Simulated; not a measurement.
# InSnY2Au2, PBE: a self-consistent calculation at fixed positions

Program: an electronic-structure code (development build), plane waves with its own PAW datasets. The cell is a crystal's, with a point defect. It was generated, and needn't be a real material.

## Input

Lengths are in Å, energies in eV and positions fractional. Keys for the starting density, mixing and convergence are left out.

```yaml
crystal:
  lattice:
    - [2.454307, 4.072771, -0.03474]
    - [-2.225872, 3.940884, -0.023521]
    - [-0.017843, -0.053498, 7.423339]
  atoms:
    - { symbol: In, position: [0.677298, 0.661464, 0.482157] }
    - { symbol: Sn, position: [0.316352, 0.372335, 0.974973] }
    - { symbol: "Y", position: [0.933728, 0.066416, 0.239012] }
    - { symbol: "Y", position: [0.983173, 0.022928, 0.739842] }
    - { symbol: Au, position: [0.678563, 0.644377, 0.069395] }
    - { symbol: Au, position: [0.338081, 0.2845, 0.569021] }
kpoints:
  mp_grid: { grid: [4, 5, 3], shift: [0.5, 0.0, 0.0] }
magnetization:
  spin_polarized: false
scf:
  occupations: { method: fermi_dirac }
  lower_state_search: "off"
hamiltonian:
  pseudopotentials: { kind: paw }
  xc: pbe
basis:
  ecutwfc: 420
```

## Result

- Free energy: -45621.7230 eV per cell, -7603.6205 eV per atom (its zero depends on the PAW datasets)
- Energy extrapolated to zero smearing: -45621.6665 eV per cell
- Valence electrons: 87
- k-points at the start of the run: 30
- Spin: not polarised

Electrons near each atom are the smooth valence density's integral over a sphere (radii in Å: In 1.40, Sn 1.40, Y 1.40, Au 1.40). The spheres may overlap, only waves up to 11 Å⁻¹ are summed, and the values aren't ionic charges.

| Atom | Electrons |
|---|---|
| In 1 | 11.69 |
| Sn 2 | 12.42 |
| Y 3 | 8.95 |
| Y 4 | 8.90 |
| Au 5 | 18.03 |
| Au 6 | 18.00 |

Long-wave Fourier components of the smooth valence density, as its integral over the cell times exp(-iG·r), in electrons:

| h k l | d, Å | Re | Im |
|---|---|---|---|
| 0 0 1 | 7.423 | 0.80 | 0.63 |
| 1 0 0 | 4.140 | -8.85 | 3.56 |
| 1 1 0 | 4.002 | -11.6 | -1.78 |
| 0 1 0 | 3.941 | -10.7 | -5.80 |
| 0 0 2 | 3.711 | 22.7 | -17.8 |
| 1 0 -1 | 3.633 | -13.0 | 5.43 |
| 1 0 1 | 3.599 | 15.3 | 5.05 |
| 1 1 -1 | 3.544 | 15.4 | -1.84 |
| 1 1 1 | 3.502 | -6.40 | -4.96 |
| 0 1 -1 | 3.486 | -16.7 | 5.02 |
| 0 1 1 | 3.475 | 3.40 | 9.50 |
| 1 0 -2 | 2.779 | -23.2 | -7.62 |
| 1 0 2 | 2.748 | -19.8 | 2.53 |
| 1 1 -2 | 2.741 | -20.9 | -6.83 |

This state isn't known to be the ground state.
